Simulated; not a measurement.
# Y3F9, PBE: a self-consistent calculation at fixed positions

Program: an electronic-structure code (development build), plane waves with its own PAW datasets. The cell is a slab in vacuum. It was generated, and needn't be a real material.

## Input

Lengths are in Å, energies in eV and positions fractional. Keys for the starting density, mixing and convergence are left out.

```yaml
crystal:
  lattice:
    - [5.65647, 0.0, 0.0]
    - [-0.007981, 5.665246, 0.0]
    - [0.0, 0.0, 20.58041098]
  atoms:
    - { symbol: "Y", position: [0.01869, 0.519778, 0.46651696] }
    - { symbol: "Y", position: [0.454783, 0.998638, 0.46328504] }
    - { symbol: "Y", position: [0.554863, 0.500983, 0.61847688] }
    - { symbol: F, position: [0.51089, 0.581937, 0.46148641] }
    - { symbol: F, position: [0.227594, 0.257468, 0.38584762] }
    - { symbol: F, position: [0.281277, 0.706822, 0.38152312] }
    - { symbol: F, position: [0.269595, 0.7157, 0.53131994] }
    - { symbol: F, position: [0.236438, 0.266606, 0.53490448] }
    - { symbol: F, position: [0.724176, 0.238378, 0.51957041] }
    - { symbol: F, position: [0.752039, 0.730254, 0.52055618] }
    - { symbol: F, position: [0.705137, 0.733579, 0.38807513] }
    - { symbol: F, position: [0.697889, 0.236641, 0.39441947] }
kpoints:
  mp_grid: { grid: [3, 3, 1], shift: [0.5, 0.0, 0.0] }
magnetization:
  spin_polarized: false
scf:
  occupations: { method: fermi_dirac }
hamiltonian:
  pseudopotentials: { kind: paw }
  xc: pbe
basis:
  ecutwfc: 420
efield:
  axis: 3
  dipole_correction: true
```

## Result

- Free energy: -18826.4422 eV per cell, -1568.8702 eV per atom (its zero depends on the PAW datasets)
- Energy extrapolated to zero smearing: -18826.2437 eV per cell
- Valence electrons: 96
- k-points at the start of the run: 5
- Spin: not polarised

Electrons near each atom are the smooth valence density's integral over a sphere (radii in Å: Y 1.40, F 0.96). The spheres may overlap, only waves up to 11 Å⁻¹ are summed, and the values aren't ionic charges.

| Atom | Electrons |
|---|---|
| Y 1 | 8.61 |
| Y 2 | 8.61 |
| Y 3 | 8.40 |
| F 4 | 6.62 |
| F 5 | 6.56 |
| F 6 | 6.54 |
| F 7 | 6.72 |
| F 8 | 6.68 |
| F 9 | 6.67 |
| F 10 | 6.70 |
| F 11 | 6.50 |
| F 12 | 6.55 |

Long-wave Fourier components of the smooth valence density, as its integral over the cell times exp(-iG·r), in electrons:

| h k l | d, Å | Re | Im |
|---|---|---|---|
| 0 0 1 | 20.580 | -84.2 | -12.9 |
| 0 0 2 | 10.290 | 55.0 | 20.2 |
| 0 0 3 | 6.860 | -23.1 | -18.4 |
| 0 1 0 | 5.665 | -18.4 | 3.84 |
| 1 0 0 | 5.657 | -19.5 | -0.53 |
| 0 1 1 | 5.462 | 16.6 | -6.64 |
| 0 1 -1 | 5.462 | 14.2 | -0.36 |
| 1 0 1 | 5.454 | 14.0 | -0.24 |
| 1 0 -1 | 5.454 | 18.2 | 1.22 |
| 0 0 4 | 5.145 | 1.73 | 7.92 |
| 0 1 2 | 4.963 | -9.97 | 6.72 |
| 0 1 -2 | 4.963 | -6.22 | -1.18 |
| 1 0 2 | 4.957 | -5.69 | -0.39 |
| 1 0 -2 | 4.957 | -10.2 | -0.33 |

This state isn't known to be the ground state.
